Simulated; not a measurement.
# Br2N2Zr4, r2SCAN: a self-consistent calculation at fixed positions

Program: an electronic-structure code (development build), plane waves with its own PAW datasets. The cell is a known structure type with other elements put in, at an estimated volume. It was generated, and needn't be a real material.

## Input

Lengths are in Å, energies in eV and positions fractional. Keys for the starting density, mixing and convergence are left out.

```yaml
crystal:
  lattice:
    - [1.694502, 2.934959, 0.0]
    - [-1.694502, 2.934959, 0.0]
    - [0.0, 0.0, 19.389243]
  atoms:
    - { symbol: Br, position: [0.3333, 0.3334, 0.75] }
    - { symbol: Br, position: [0.6666, 0.6667, 0.25] }
    - { symbol: "N", position: [0.0, 0.0, 0.0] }
    - { symbol: "N", position: [0.0, 0.0, 0.5] }
    - { symbol: Zr, position: [0.3333, 0.3334, 0.0826] }
    - { symbol: Zr, position: [0.6666, 0.6667, 0.5826] }
    - { symbol: Zr, position: [0.3333, 0.3334, 0.4174] }
    - { symbol: Zr, position: [0.6667, 0.6667, 0.9174] }
kpoints:
  mp_grid: { grid: [6, 6, 1], shift: [0.0, 0.0, 0.5] }
magnetization:
  spin_polarized: false
scf:
  occupations: { method: fermi_dirac }
  lower_state_search: "off"
hamiltonian:
  pseudopotentials: { kind: paw }
  xc: r2scan
basis:
  ecutwfc: 500
```

## Result

- Free energy: -23137.5688 eV per cell, -2892.1961 eV per atom (its zero depends on the PAW datasets)
- Energy extrapolated to zero smearing: -23137.4089 eV per cell
- Valence electrons: 72
- k-points at the start of the run: 20
- Spin: not polarised

Electrons near each atom are the smooth valence density's integral over a sphere (radii in Å: Br 1.40, N 1.02, Zr 1.40). The spheres may overlap, only waves up to 11 Å⁻¹ are summed, and the values aren't ionic charges.

| Atom | Electrons |
|---|---|
| Br 1 | 5.96 |
| Br 2 | 5.96 |
| N 3 | 4.66 |
| N 4 | 4.66 |
| Zr 5 | 9.72 |
| Zr 6 | 9.72 |
| Zr 7 | 9.72 |
| Zr 8 | 9.72 |

Long-wave Fourier components of the smooth valence density, as its integral over the cell times exp(-iG·r), in electrons:

| h k l | d, Å | Re | Im |
|---|---|---|---|
| 0 0 2 | 9.695 | 19.0 | 0.00 |
| 0 0 4 | 4.847 | 2.40 | 0.00 |
| 0 0 6 | 3.232 | -25.5 | 0.00 |
| 0 1 0 | 2.935 | -7.27 | 0.00 |
| 1 0 0 | 2.935 | -7.27 | 0.00 |
| 1 1 0 | 2.935 | -7.27 | 0.00 |
| 0 1 1 | 2.902 | -4.67 | 0.00 |
| 0 1 -1 | 2.902 | 4.67 | 0.00 |
| 1 0 1 | 2.902 | -4.67 | 0.00 |
| 1 0 -1 | 2.902 | 4.67 | 0.00 |
| 1 1 1 | 2.902 | 4.67 | 0.00 |
| 1 1 -1 | 2.902 | -4.67 | 0.00 |
| 0 1 2 | 2.809 | 3.41 | 0.00 |
| 0 1 -2 | 2.809 | 3.41 | 0.00 |

This state isn't known to be the ground state.
